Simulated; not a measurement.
# MoN, LDA with spin-orbit coupling: a self-consistent calculation at fixed positions

Program: an electronic-structure code (development build), plane waves with its own PAW datasets. The cell is a known structure type with other elements put in, at an estimated volume. It was generated, and needn't be a real material.

## Input

Lengths are in Å, energies in eV and positions fractional. Keys for the starting density, mixing and convergence are left out.

```yaml
crystal:
  lattice:
    - [2.920835, 0.0, 0.0]
    - [-1.460417, 2.529521, 0.0]
    - [0.0, 0.0, 2.852588]
  atoms:
    - { symbol: Mo, position: [0.0, 0.0, 0.0] }
    - { symbol: "N", position: [0.66667, 0.33333, 0.5] }
kpoints:
  mp_grid: { grid: [7, 7, 6], shift: [0.0, 0.0, 0.5] }
magnetization:
  noncollinear: true
  spin_orbit: true
scf:
  occupations: { method: fermi_dirac, width: 0.0108 }
hamiltonian:
  pseudopotentials: { kind: paw_fr }
  xc: lda
basis:
  ecutwfc: 420
```

## Result

- Free energy: -5218.8200 eV per cell, -2609.4100 eV per atom (its zero depends on the PAW datasets)
- Energy extrapolated to zero smearing: -5218.8196 eV per cell
- Valence electrons: 19
- k-points at the start of the run: 24
- Spin: spinor wavefunctions, with every site's spin moment under 0.01 μB

Electrons near each atom are the smooth valence density's integral over a sphere (radii in Å: Mo 1.40, N 1.02). The spheres may overlap, only waves up to 11 Å⁻¹ are summed, and the values aren't ionic charges.

| Atom | Electrons |
|---|---|
| Mo 1 | 13.01 |
| N 2 | 4.93 |

Long-wave Fourier components of the smooth valence density, as its integral over the cell times exp(-iG·r), in electrons:

| h k l | d, Å | Re | Im |
|---|---|---|---|
| 0 0 1 | 2.853 | 4.15 | 0.00 |
| 1 0 0 | 2.530 | 4.82 | 2.43 |
| 0 1 0 | 2.530 | 4.82 | -2.43 |
| 1 -1 0 | 2.530 | 4.82 | -2.43 |
| 1 0 1 | 1.893 | 4.81 | -1.60 |
| 1 0 -1 | 1.893 | 4.81 | -1.60 |
| 0 1 1 | 1.893 | 4.81 | 1.60 |
| 0 1 -1 | 1.893 | 4.81 | 1.60 |
| 1 -1 1 | 1.893 | 4.81 | 1.60 |
| 1 -1 -1 | 1.893 | 4.81 | 1.60 |
| 1 1 0 | 1.460 | 2.95 | 0.00 |
| 2 -1 0 | 1.460 | 2.95 | 0.00 |
| 1 -2 0 | 1.460 | 2.95 | 0.00 |
| 0 0 2 | 1.426 | 2.83 | 0.00 |

This state isn't known to be the ground state.
